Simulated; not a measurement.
# BiF3, a composed functional: a self-consistent calculation at fixed positions

Program: an electronic-structure code (development build), plane waves with its own PAW datasets. The cell matches entry 1534377 of the Crystallography Open Database, at 0.958 times its volume per atom.

## Input

Lengths are in Å, energies in eV and positions fractional. Keys for the starting density, mixing and convergence are left out.

```yaml
crystal:
  lattice:
    - [0.0, 2.888726, 2.888726]
    - [2.888726, 0.0, 2.888726]
    - [2.888726, 2.888726, 0.0]
  atoms:
    - { symbol: Bi, position: [0.0, 0.0, 0.0] }
    - { symbol: F, position: [0.5, 0.5, 0.5] }
    - { symbol: F, position: [0.25, 0.25, 0.25] }
    - { symbol: F, position: [0.75, 0.75, 0.75] }
kpoints:
  mp_grid: { grid: [5, 5, 5], shift: [0.0, 0.0, 0.0] }
magnetization:
  spin_polarized: false
scf:
  occupations: { method: fermi_dirac }
  lower_state_search: "off"
hamiltonian:
  pseudopotentials: { kind: paw }
  xc:
    exchange: { pbe: { weight: 1.0, kappa: 0.66, mu: 0.1314 } }
    correlation: pbesol
basis:
  ecutwfc: 420
```

## Result

- Free energy: -14657.3036 eV per cell, -3664.3259 eV per atom (its zero depends on the PAW datasets)
- Energy extrapolated to zero smearing: -14657.3036 eV per cell
- Valence electrons: 36
- k-points at the start of the run: 10
- Spin: not polarised

Electrons near each atom are the smooth valence density's integral over a sphere (radii in Å: Bi 1.40, F 0.96). The spheres may overlap, only waves up to 11 Å⁻¹ are summed, and the values aren't ionic charges.

| Atom | Electrons |
|---|---|
| Bi 1 | 12.29 |
| F 2 | 6.65 |
| F 3 | 6.67 |
| F 4 | 6.67 |

Long-wave Fourier components of the smooth valence density, as its integral over the cell times exp(-iG·r), in electrons:

| h k l | d, Å | Re | Im |
|---|---|---|---|
| 0 0 1 | 3.336 | 2.75 | 0.00 |
| 0 1 0 | 3.336 | 2.75 | 0.00 |
| 1 0 0 | 3.336 | 2.75 | 0.00 |
| 1 1 1 | 3.336 | 2.75 | 0.00 |
| 0 1 1 | 2.889 | 2.18 | 0.00 |
| 1 0 1 | 2.889 | 2.18 | 0.00 |
| 1 1 0 | 2.889 | 2.18 | 0.00 |
| 0 1 -1 | 2.043 | 16.9 | 0.00 |
| 1 0 -1 | 2.043 | 16.9 | 0.00 |
| 1 1 2 | 2.043 | 16.9 | 0.00 |
| 1 -1 0 | 2.043 | 16.9 | 0.00 |
| 1 2 1 | 2.043 | 16.9 | 0.00 |
| 2 1 1 | 2.043 | 16.9 | 0.00 |
| 0 1 2 | 1.742 | 0.07 | 0.00 |

This state isn't known to be the ground state.
